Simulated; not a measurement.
# Sb2Gd2, PBE +U: a self-consistent calculation at fixed positions

Program: an electronic-structure code (development build), plane waves with its own PAW datasets. The cell is a known structure type with other elements put in, at an estimated volume. It was generated, and needn't be a real material.

## Input

Lengths are in Å, energies in eV and positions fractional. Keys for the starting density, mixing and convergence are left out.

```yaml
crystal:
  lattice:
    - [3.2081095, 6.41621901, 3.2081095]
    - [3.2081095, 0.0, 3.2081095]
    - [-3.2081095, 0.0, 3.2081095]
  atoms:
    - { symbol: Sb, position: [0.0, 0.0, 0.0] }
    - { symbol: Sb, position: [0.5, 0.0, 0.5] }
    - { symbol: Gd, position: [0.0, 0.5, 0.5], spin: 7.0 }
    - { symbol: Gd, position: [0.5, 0.5, 0.0], spin: -7.0 }
kpoints:
  mp_grid: { grid: [3, 5, 4], shift: [0.0, 0.0, 0.0] }
magnetization:
  spin_polarized: true
scf:
  occupations: { method: fermi_dirac }
hamiltonian:
  pseudopotentials: { kind: paw }
  xc: pbe
  hubbard:
    projectors: all-electron-ortho-atomic
    sites: [{ species: Gd, l: f, u_eff: 7.32 }]
basis:
  ecutwfc: 420
```

## Result

- Free energy: -31637.5786 eV per cell, -7909.3947 eV per atom (its zero depends on the PAW datasets)
- Energy extrapolated to zero smearing: -31637.5693 eV per cell
- Valence electrons: 66
- k-points at the start of the run: 24
- Spin: collinear
- Total spin moment of the cell: about 0.0 μB

Electrons near each atom are the smooth valence density's integral over a sphere (radii in Å: Sb 1.40, Gd 1.40). The spheres may overlap, only waves up to 11 Å⁻¹ are summed, and the values aren't ionic charges. The spin moments are the program's own, from other spheres that don't overlap.

| Atom | Electrons | Spin moment, μB |
|---|---|---|
| Sb 1 | 13.22 | -0.03 |
| Sb 2 | 13.22 | 0.03 |
| Gd 3 | 15.56 | 7.10 |
| Gd 4 | 15.56 | -7.10 |

Long-wave Fourier components of the smooth valence density, as its integral over the cell times exp(-iG·r), in electrons:

| h k l | d, Å | Re | Im |
|---|---|---|---|
| 0 1 0 | 3.704 | -3.25 | 0.00 |
| 1 0 1 | 3.704 | -3.25 | 0.00 |
| 1 0 -1 | 3.704 | -3.25 | 0.00 |
| 2 1 0 | 3.704 | -3.25 | 0.00 |
| 2 0 0 | 3.208 | 40.5 | 0.00 |
| 1 1 1 | 3.208 | 40.5 | 0.00 |
| 1 1 -1 | 3.208 | 40.5 | 0.00 |
| 1 -1 1 | 2.268 | 29.0 | 0.00 |
| 1 -1 -1 | 2.268 | 29.0 | 0.00 |
| 3 1 1 | 2.268 | 29.0 | 0.00 |
| 3 1 -1 | 2.268 | 29.0 | 0.00 |
| 0 0 2 | 2.268 | 29.0 | 0.00 |
| 2 2 0 | 2.268 | 29.0 | 0.00 |
| 2 -1 0 | 1.935 | -1.31 | 0.00 |

This state isn't known to be the ground state.
